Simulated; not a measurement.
# Zr8O15P, PBE: a self-consistent calculation at fixed positions

Program: an electronic-structure code (development build), plane waves with its own PAW datasets. The cell is a crystal's, with a point defect. It was generated, and needn't be a real material.

## Input

Lengths are in Å, energies in eV and positions fractional. Keys for the starting density, mixing and convergence are left out.

```yaml
crystal:
  lattice:
    - [0.0, 5.06789638, 5.06789638]
    - [5.06789638, 0.0, 5.06789638]
    - [5.06789638, 5.06789638, 0.0]
  atoms:
    - { symbol: Zr, position: [0.0, 0.0, 0.0] }
    - { symbol: Zr, position: [0.0, 0.0, 0.5] }
    - { symbol: Zr, position: [0.0, 0.5, 0.0] }
    - { symbol: Zr, position: [0.0, 0.5, 0.5] }
    - { symbol: Zr, position: [0.5, 0.0, 0.0] }
    - { symbol: Zr, position: [0.5, 0.0, 0.5] }
    - { symbol: Zr, position: [0.5, 0.5, 0.0] }
    - { symbol: Zr, position: [0.5, 0.5, 0.5] }
    - { symbol: O, position: [0.125, 0.125, 0.125] }
    - { symbol: O, position: [0.125, 0.125, 0.625] }
    - { symbol: O, position: [0.125, 0.625, 0.125] }
    - { symbol: O, position: [0.125, 0.625, 0.625] }
    - { symbol: O, position: [0.625, 0.125, 0.125] }
    - { symbol: O, position: [0.625, 0.125, 0.625] }
    - { symbol: O, position: [0.625, 0.625, 0.125] }
    - { symbol: O, position: [0.625, 0.625, 0.625] }
    - { symbol: O, position: [0.375, 0.375, 0.375] }
    - { symbol: O, position: [0.375, 0.375, 0.875] }
    - { symbol: O, position: [0.375, 0.875, 0.375] }
    - { symbol: O, position: [0.375, 0.875, 0.875] }
    - { symbol: O, position: [0.875, 0.375, 0.375] }
    - { symbol: O, position: [0.875, 0.375, 0.875] }
    - { symbol: O, position: [0.875, 0.875, 0.375] }
    - { symbol: P, position: [0.875, 0.875, 0.875], spin: 1.0 }
kpoints:
  mp_grid: { grid: [3, 3, 3], shift: [0.0, 0.0, 0.0] }
magnetization:
  spin_polarized: true
scf:
  occupations: { method: gaussian, width: 0.0227 }
hamiltonian:
  pseudopotentials: { kind: paw }
  xc: pbe
basis:
  ecutwfc: 420
```

## Result

- Free energy: -42768.1278 eV per cell, -1782.0053 eV per atom (its zero depends on the PAW datasets)
- Energy extrapolated to zero smearing: -42768.1265 eV per cell
- Valence electrons: 191
- k-points at the start of the run: 4
- Spin: collinear
- Total spin moment of the cell: about 0.2 μB

Electrons near each atom are the smooth valence density's integral over a sphere (radii in Å: Zr 1.40, O 0.95, P 1.39). The spheres may overlap, only waves up to 11 Å⁻¹ are summed, and the values aren't ionic charges. The spin moments are the program's own, from other spheres that don't overlap.

| Atom | Electrons | Spin moment, μB |
|---|---|---|
| Zr 1 | 10.52 | 0.00 |
| Zr 2 | 10.52 | 0.00 |
| Zr 3 | 10.52 | 0.00 |
| Zr 4 | 10.23 | 0.00 |
| Zr 5 | 10.52 | 0.00 |
| Zr 6 | 10.23 | 0.00 |
| Zr 7 | 10.23 | 0.00 |
| Zr 8 | 10.23 | 0.00 |
| O 9 | 5.78 | 0.01 |
| O 10 | 5.80 | 0.01 |
| O 11 | 5.80 | 0.01 |
| O 12 | 5.80 | 0.01 |
| O 13 | 5.80 | 0.01 |
| O 14 | 5.80 | 0.01 |
| O 15 | 5.80 | 0.01 |
| O 16 | 5.81 | 0.00 |
| O 17 | 5.80 | 0.01 |
| O 18 | 5.81 | 0.00 |
| O 19 | 5.81 | 0.00 |
| O 20 | 5.81 | 0.00 |
| O 21 | 5.81 | 0.00 |
| O 22 | 5.81 | 0.00 |
| O 23 | 5.81 | 0.00 |
| P 24 | 6.05 | 0.02 |

Long-wave Fourier components of the smooth valence density, as its integral over the cell times exp(-iG·r), in electrons:

| h k l | d, Å | Re | Im |
|---|---|---|---|
| 0 0 1 | 5.852 | -1.09 | -1.15 |
| 0 1 0 | 5.852 | -1.09 | -1.15 |
| 1 0 0 | 5.852 | -1.09 | -1.15 |
| 1 1 1 | 5.852 | 1.09 | -1.15 |
| 0 1 1 | 5.068 | 0.00 | -1.84 |
| 1 0 1 | 5.068 | 0.00 | -1.84 |
| 1 1 0 | 5.068 | 0.00 | -1.84 |
| 0 1 -1 | 3.583 | -2.29 | 0.00 |
| 1 0 -1 | 3.583 | -2.29 | 0.00 |
| 1 1 2 | 3.583 | 2.29 | 0.00 |
| 1 2 1 | 3.583 | 2.29 | 0.00 |
| 1 -1 0 | 3.583 | -2.29 | 0.00 |
| 2 1 1 | 3.583 | 2.29 | 0.00 |
| 0 1 2 | 3.056 | 1.85 | -1.78 |

This state isn't known to be the ground state.
